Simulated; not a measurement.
# Sb2Sc2O8, a composed functional: a self-consistent calculation at fixed positions

Program: an electronic-structure code (development build), plane waves with its own PAW datasets. The cell is a known structure type with other elements put in, then strained and with its atoms displaced. It was generated, and needn't be a real material.

## Input

Lengths are in Å, energies in eV and positions fractional. Keys for the starting density, mixing and convergence are left out.

```yaml
crystal:
  lattice:
    - [-0.011123, 5.049871, -0.002812]
    - [5.225234, -0.011123, 0.019481]
    - [2.586026, 2.52241, -5.479507]
  atoms:
    - { symbol: Sb, position: [0.011023, 0.010229, 4.6e-05] }
    - { symbol: Sb, position: [0.734467, 0.248221, 0.510276] }
    - { symbol: Sc, position: [0.512031, 0.490671, 0.016685] }
    - { symbol: Sc, position: [0.264402, 0.752408, 0.491059] }
    - { symbol: O, position: [0.258727, 0.351479, 0.85006] }
    - { symbol: O, position: [0.109681, 0.175759, 0.318184] }
    - { symbol: O, position: [0.910207, 0.80866, 0.844303] }
    - { symbol: O, position: [0.5518, 0.49943, 0.346431] }
    - { symbol: O, position: [0.499136, 0.900462, 0.672781] }
    - { symbol: O, position: [0.648121, 0.107862, 0.161619] }
    - { symbol: O, position: [0.844132, 0.453949, 0.654304] }
    - { symbol: O, position: [0.179824, 0.750406, 0.156884] }
kpoints:
  mp_grid: { grid: [4, 4, 4], shift: [0.0, 0.5, 0.5] }
magnetization:
  spin_polarized: false
scf:
  occupations: { method: fermi_dirac, width: 0.0314 }
  lower_state_search: "off"
hamiltonian:
  pseudopotentials: { kind: paw }
  xc: { exchange: r2scan, correlation: pbe }
basis:
  ecutwfc: 500
```

## Result

- Free energy: -21835.5423 eV per cell, -1819.6285 eV per atom (its zero depends on the PAW datasets)
- Energy extrapolated to zero smearing: -21835.5423 eV per cell
- Valence electrons: 100
- k-points at the start of the run: 32
- Spin: not polarised

Electrons near each atom are the smooth valence density's integral over a sphere (radii in Å: Sb 1.40, Sc 1.40, O 0.95). The spheres may overlap, only waves up to 11 Å⁻¹ are summed, and the values aren't ionic charges.

| Atom | Electrons |
|---|---|
| Sb 1 | 14.18 |
| Sb 2 | 14.06 |
| Sc 3 | 9.49 |
| Sc 4 | 9.32 |
| O 5 | 5.82 |
| O 6 | 5.74 |
| O 7 | 5.77 |
| O 8 | 5.85 |
| O 9 | 5.81 |
| O 10 | 5.80 |
| O 11 | 5.78 |
| O 12 | 5.85 |

Long-wave Fourier components of the smooth valence density, as the integral over the cell of the density times exp(-iG·r), in electrons:

| h k l | d, Å | Re | Im |
|---|---|---|---|
| 0 0 1 | 5.488 | 1.20 | -1.02 |
| 0 1 0 | 4.732 | 2.55 | -4.88 |
| 0 1 1 | 4.704 | 3.45 | 2.95 |
| 1 0 1 | 4.589 | 3.97 | -4.04 |
| 1 0 0 | 4.586 | 1.34 | 2.59 |
| 1 -1 0 | 3.639 | 0.22 | -2.34 |
| 1 1 1 | 3.623 | 0.34 | -2.39 |
| 1 -1 1 | 3.041 | 29.0 | -1.73 |
| 1 1 0 | 3.030 | 27.9 | -0.01 |
| 1 -1 -1 | 3.024 | 28.8 | 0.42 |
| 1 1 2 | 3.018 | 28.3 | -2.08 |
| 0 1 -1 | 3.008 | 9.33 | 5.65 |
| 0 1 2 | 2.986 | 4.55 | -7.36 |
| 1 0 2 | 2.964 | 8.89 | 8.07 |

This state isn't known to be the ground state.
